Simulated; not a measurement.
# Ho4In2Ge4, r2SCAN: a self-consistent calculation at fixed positions

Program: an electronic-structure code (development build), plane waves with its own PAW datasets. The cell matches entry 4000653 of the Crystallography Open Database, at 0.973 times its volume per atom.

## Input

Lengths are in Å, energies in eV and positions fractional. Keys for the starting density, mixing and convergence are left out.

```yaml
crystal:
  lattice:
    - [7.17886808, 0.0, 0.0]
    - [0.0, 7.17886808, 0.0]
    - [0.0, 0.0, 4.11578397]
  atoms:
    - { symbol: Ho, position: [0.17773, 0.67773, 0.5] }
    - { symbol: Ho, position: [0.32227, 0.17773, 0.5] }
    - { symbol: Ho, position: [0.82227, 0.32227, 0.5] }
    - { symbol: Ho, position: [0.67773, 0.82227, 0.5] }
    - { symbol: In, position: [0.0, 0.0, 0.0] }
    - { symbol: In, position: [0.5, 0.5, 0.0] }
    - { symbol: Ge, position: [0.37749, 0.87749, 0.0] }
    - { symbol: Ge, position: [0.12251, 0.37749, 0.0] }
    - { symbol: Ge, position: [0.62251, 0.12251, 0.0] }
    - { symbol: Ge, position: [0.87749, 0.62251, 0.0] }
kpoints:
  mp_grid: { grid: [3, 3, 5], shift: [0.5, 0.5, 0.0] }
magnetization:
  spin_polarized: false
scf:
  occupations: { method: fermi_dirac }
hamiltonian:
  pseudopotentials: { kind: paw }
  xc: r2scan
basis:
  ecutwfc: 500
```

## Result

- Free energy: -73754.6080 eV per cell, -7375.4608 eV per atom (its zero depends on the PAW datasets)
- Energy extrapolated to zero smearing: -73753.8682 eV per cell
- Valence electrons: 166
- k-points at the start of the run: 23 (the crystal's symmetry wasn't imposed)
- Spin: not polarised

Electrons near each atom are the smooth valence density's integral over a sphere (radii in Å: Ho 1.40, In 1.40, Ge 1.40). The spheres may overlap, only waves up to 11 Å⁻¹ are summed, and the values aren't ionic charges.

| Atom | Electrons |
|---|---|
| Ho 1 | 18.98 |
| Ho 2 | 18.98 |
| Ho 3 | 18.98 |
| Ho 4 | 18.98 |
| In 5 | 11.50 |
| In 6 | 11.50 |
| Ge 7 | 13.21 |
| Ge 8 | 13.21 |
| Ge 9 | 13.21 |
| Ge 10 | 13.21 |

Long-wave Fourier components of the smooth valence density, as its integral over the cell times exp(-iG·r), in electrons:

| h k l | d, Å | Re | Im |
|---|---|---|---|
| 1 1 0 | 5.076 | -17.5 | 0.00 |
| 1 -1 0 | 5.076 | -17.5 | 0.00 |
| 0 0 1 | 4.116 | -0.69 | 0.00 |
| 0 2 0 | 3.589 | -18.4 | 0.00 |
| 2 0 0 | 3.589 | -18.4 | 0.00 |
| 1 2 0 | 3.211 | -11.8 | 0.00 |
| 1 -2 0 | 3.211 | 11.8 | 0.00 |
| 2 1 0 | 3.211 | 11.8 | 0.00 |
| 2 -1 0 | 3.211 | -11.8 | 0.00 |
| 1 1 1 | 3.197 | 6.08 | 0.00 |
| 1 1 -1 | 3.197 | 6.08 | 0.00 |
| 1 -1 1 | 3.197 | 6.08 | 0.00 |
| 1 -1 -1 | 3.197 | 6.08 | 0.00 |
| 0 2 1 | 2.705 | 45.6 | 0.00 |

This state isn't known to be the ground state.
